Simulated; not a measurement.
# Ge4Y4Al2, a composed functional: a self-consistent calculation at fixed positions

Program: an electronic-structure code (development build), plane waves with its own PAW datasets. The cell is a slab in vacuum. It was generated, and needn't be a real material.

## Input

Lengths are in Å, energies in eV and positions fractional. Keys for the starting density, mixing and convergence are left out.

```yaml
crystal:
  lattice:
    - [5.49127, 0.0, 0.0]
    - [1.586911, -3.845483, 0.0]
    - [0.0, 0.0, 25.2742039]
  atoms:
    - { symbol: Ge, position: [0.89627, 0.611102, 0.39152404] }
    - { symbol: Ge, position: [0.309539, 0.91118, 0.57944501] }
    - { symbol: Ge, position: [0.646343, 0.749281, 0.46937565] }
    - { symbol: Ge, position: [0.058443, 0.036897, 0.66368872] }
    - { symbol: "Y", position: [0.051529, 0.021818, 0.47383749] }
    - { symbol: "Y", position: [0.483267, 0.297974, 0.65948975] }
    - { symbol: "Y", position: [0.470694, 0.339618, 0.3922516] }
    - { symbol: "Y", position: [0.877089, 0.623846, 0.58044832] }
    - { symbol: Al, position: [0.053981, 0.047236, 0.33631129] }
    - { symbol: Al, position: [0.474134, 0.322204, 0.52604915] }
kpoints:
  mp_grid: { grid: [4, 5, 1], shift: [0.0, 0.0, 0.0] }
magnetization:
  spin_polarized: false
scf:
  occupations: { method: fermi_dirac }
  lower_state_search: "off"
hamiltonian:
  pseudopotentials: { kind: paw }
  xc: { exchange: r2scan, correlation: pbe }
efield:
  axis: 3
  dipole_correction: true
  amplitude: -0.221
basis:
  ecutwfc: 500
```

## Result

- Free energy: -33731.7609 eV per cell, -3373.1761 eV per atom (its zero depends on the PAW datasets)
- Energy extrapolated to zero smearing: -33731.6765 eV per cell
- Valence electrons: 106
- k-points at the start of the run: 11
- Spin: not polarised

Electrons near each atom are the smooth valence density's integral over a sphere (radii in Å: Ge 1.40, Y 1.40, Al 1.40). The spheres may overlap, only waves up to 11 Å⁻¹ are summed, and the values aren't ionic charges.

| Atom | Electrons |
|---|---|
| Ge 1 | 13.26 |
| Ge 2 | 13.31 |
| Ge 3 | 13.35 |
| Ge 4 | 13.05 |
| Y 5 | 8.92 |
| Y 6 | 8.80 |
| Y 7 | 8.84 |
| Y 8 | 8.91 |
| Al 9 | 1.84 |
| Al 10 | 2.14 |

Long-wave Fourier components of the smooth valence density, as the integral over the cell of the density times exp(-iG·r), in electrons:

| h k l | d, Å | Re | Im |
|---|---|---|---|
| 0 0 1 | 25.274 | -82.8 | 11.0 |
| 0 0 2 | 12.637 | 31.1 | -8.35 |
| 0 0 3 | 8.425 | 12.3 | -6.28 |
| 0 0 4 | 6.319 | -25.2 | 18.0 |
| 1 0 0 | 5.076 | 6.90 | 1.13 |
| 0 0 5 | 5.055 | 14.2 | -14.9 |
| 1 0 1 | 4.977 | 8.17 | -1.85 |
| 1 0 -1 | 4.977 | -15.4 | -4.55 |
| 1 0 2 | 4.710 | -20.2 | 6.16 |
| 1 0 -2 | 4.710 | 14.1 | 7.65 |
| 1 0 3 | 4.348 | 21.6 | -9.18 |
| 1 0 -3 | 4.348 | -7.88 | -6.25 |
| 0 0 6 | 4.212 | -0.60 | 1.01 |
| 1 0 4 | 3.957 | -13.6 | 7.20 |

This state isn't known to be the ground state.
